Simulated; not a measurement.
# F6Cr2K2, r2SCAN: a self-consistent calculation at fixed positions

Program: an electronic-structure code (development build), plane waves with its own PAW datasets. The cell is a slab in vacuum. It was generated, and needn't be a real material.

## Input

Lengths are in Å, energies in eV and positions fractional. Keys for the starting density, mixing and convergence are left out.

```yaml
crystal:
  lattice:
    - [5.926886, 0.0, 0.0]
    - [0.073972, -7.845572, 0.0]
    - [0.0, 0.0, 13.08617]
  atoms:
    - { symbol: F, position: [0.606437, 0.831513, 0.156091] }
    - { symbol: F, position: [0.60067, 0.401837, 0.181439] }
    - { symbol: F, position: [0.14271, 0.885974, 0.186419] }
    - { symbol: F, position: [0.093938, 0.364881, 0.158111] }
    - { symbol: F, position: [0.916769, 0.61231, 0.049239] }
    - { symbol: F, position: [0.835098, 0.129987, 0.076029] }
    - { symbol: Cr, position: [0.84798, 0.890653, 0.062148] }
    - { symbol: K, position: [0.371606, 0.623879, 0.06659] }
    - { symbol: K, position: [0.346925, 0.106113, 0.059121] }
    - { symbol: Cr, position: [0.877072, 0.376312, 0.059448] }
kpoints:
  mp_grid: { grid: [3, 3, 1], shift: [0.5, 0.0, 0.0] }
magnetization:
  spin_polarized: false
scf:
  occupations: { method: fermi_dirac }
  lower_state_search: "off"
hamiltonian:
  pseudopotentials: { kind: paw }
  xc: r2scan
basis:
  ecutwfc: 500
```

## Result

- Free energy: -14706.1773 eV per cell, -1470.6177 eV per atom (its zero depends on the PAW datasets)
- Energy extrapolated to zero smearing: -14705.9851 eV per cell
- Valence electrons: 88
- k-points at the start of the run: 5
- Spin: not polarised

Electrons near each atom are the smooth valence density's integral over a sphere (radii in Å: F 0.96, Cr 1.40, K 1.40). The spheres may overlap, only waves up to 11 Å⁻¹ are summed, and the values aren't ionic charges.

| Atom | Electrons |
|---|---|
| F 1 | 6.68 |
| F 2 | 6.62 |
| F 3 | 6.62 |
| F 4 | 6.70 |
| F 5 | 6.74 |
| F 6 | 6.76 |
| Cr 7 | 13.19 |
| K 8 | 7.84 |
| K 9 | 7.80 |
| Cr 10 | 13.64 |

Long-wave Fourier components of the smooth valence density, as its integral over the cell times exp(-iG·r), in electrons:

| h k l | d, Å | Re | Im |
|---|---|---|---|
| 0 0 1 | 13.086 | 66.7 | -46.8 |
| 0 1 0 | 7.846 | -0.78 | 0.72 |
| 0 1 1 | 6.729 | 0.14 | 0.52 |
| 0 1 -1 | 6.729 | -1.06 | -0.23 |
| 0 0 2 | 6.543 | 23.1 | -59.9 |
| 1 0 0 | 5.927 | 14.9 | 15.4 |
| 1 0 1 | 5.399 | 19.1 | 10.1 |
| 1 0 -1 | 5.399 | 8.88 | 19.3 |
| 0 1 2 | 5.025 | 0.08 | -0.58 |
| 0 1 -2 | 5.025 | 0.10 | -0.70 |
| 1 1 0 | 4.751 | -0.12 | -4.59 |
| 1 -1 0 | 4.708 | -2.11 | 3.37 |
| 1 1 1 | 4.465 | -6.85 | -4.71 |
| 1 1 -1 | 4.465 | 1.22 | 0.56 |

This state isn't known to be the ground state.
